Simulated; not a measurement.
# B2LiC6Ag3, PBEsol: a self-consistent calculation at fixed positions

Program: an electronic-structure code (development build), plane waves with its own PAW datasets. The cell is a known structure type with other elements put in, at an estimated volume. It was generated, and needn't be a real material.

## Input

Lengths are in Å, energies in eV and positions fractional. Keys for the starting density, mixing and convergence are left out.

```yaml
crystal:
  lattice:
    - [2.529444, 4.377904, 0.0]
    - [2.529444, -4.377904, 0.0]
    - [1.722014, 0.0, -5.979769]
  atoms:
    - { symbol: B, position: [0.3339, 0.6661, 0.0] }
    - { symbol: B, position: [0.6661, 0.3339, 0.0] }
    - { symbol: Li, position: [0.0, 0.0, 0.0] }
    - { symbol: C, position: [0.405, 0.405, 0.81] }
    - { symbol: C, position: [0.595, 0.595, 0.19] }
    - { symbol: C, position: [0.727, 0.063, 0.834] }
    - { symbol: C, position: [0.937, 0.273, 0.166] }
    - { symbol: C, position: [0.273, 0.937, 0.166] }
    - { symbol: C, position: [0.063, 0.727, 0.834] }
    - { symbol: Ag, position: [0.832, 0.168, 0.5] }
    - { symbol: Ag, position: [0.168, 0.832, 0.5] }
    - { symbol: Ag, position: [0.5, 0.5, 0.5] }
kpoints:
  mp_grid: { grid: [4, 4, 3], shift: [0.5, 0.5, 0.0] }
magnetization:
  spin_polarized: false
scf:
  occupations: { method: gaussian, width: 0.0149 }
  lower_state_search: "off"
hamiltonian:
  pseudopotentials: { kind: paw }
  xc: pbesol
basis:
  ecutwfc: 420
```

## Result

- Free energy: -24529.5733 eV per cell, -2044.1311 eV per atom (its zero depends on the PAW datasets)
- Energy extrapolated to zero smearing: -24529.5733 eV per cell
- Valence electrons: 90
- k-points at the start of the run: 16
- Spin: not polarised

Electrons near each atom are the smooth valence density's integral over a sphere (radii in Å: B 1.15, Li 1.40, C 1.06, Ag 1.40). The spheres may overlap, only waves up to 11 Å⁻¹ are summed, and the values aren't ionic charges.

| Atom | Electrons |
|---|---|
| B 1 | 2.70 |
| B 2 | 2.70 |
| Li 3 | 4.34 |
| C 4 | 3.54 |
| C 5 | 3.54 |
| C 6 | 3.45 |
| C 7 | 3.45 |
| C 8 | 3.45 |
| C 9 | 3.45 |
| Ag 10 | 18.41 |
| Ag 11 | 18.41 |
| Ag 12 | 18.76 |

Long-wave Fourier components of the smooth valence density, as its integral over the cell times exp(-iG·r), in electrons:

| h k l | d, Å | Re | Im |
|---|---|---|---|
| 0 0 1 | 5.980 | -33.8 | 0.00 |
| 1 -1 0 | 4.378 | -0.22 | 0.00 |
| 0 1 0 | 4.250 | -0.10 | 0.00 |
| 1 0 0 | 4.250 | -0.10 | 0.00 |
| 0 1 1 | 3.944 | 1.14 | 0.00 |
| 1 0 1 | 3.944 | 1.14 | 0.00 |
| 1 -1 1 | 3.532 | 0.22 | 0.00 |
| 1 -1 -1 | 3.532 | 0.22 | 0.00 |
| 0 1 -1 | 3.126 | 1.23 | 0.00 |
| 1 0 -1 | 3.126 | 1.23 | 0.00 |
| 0 0 2 | 2.990 | 34.2 | 0.00 |
| 0 1 2 | 2.783 | 0.87 | 0.00 |
| 1 0 2 | 2.783 | 0.87 | 0.00 |
| 1 1 1 | 2.507 | -36.4 | 0.00 |

This state isn't known to be the ground state.
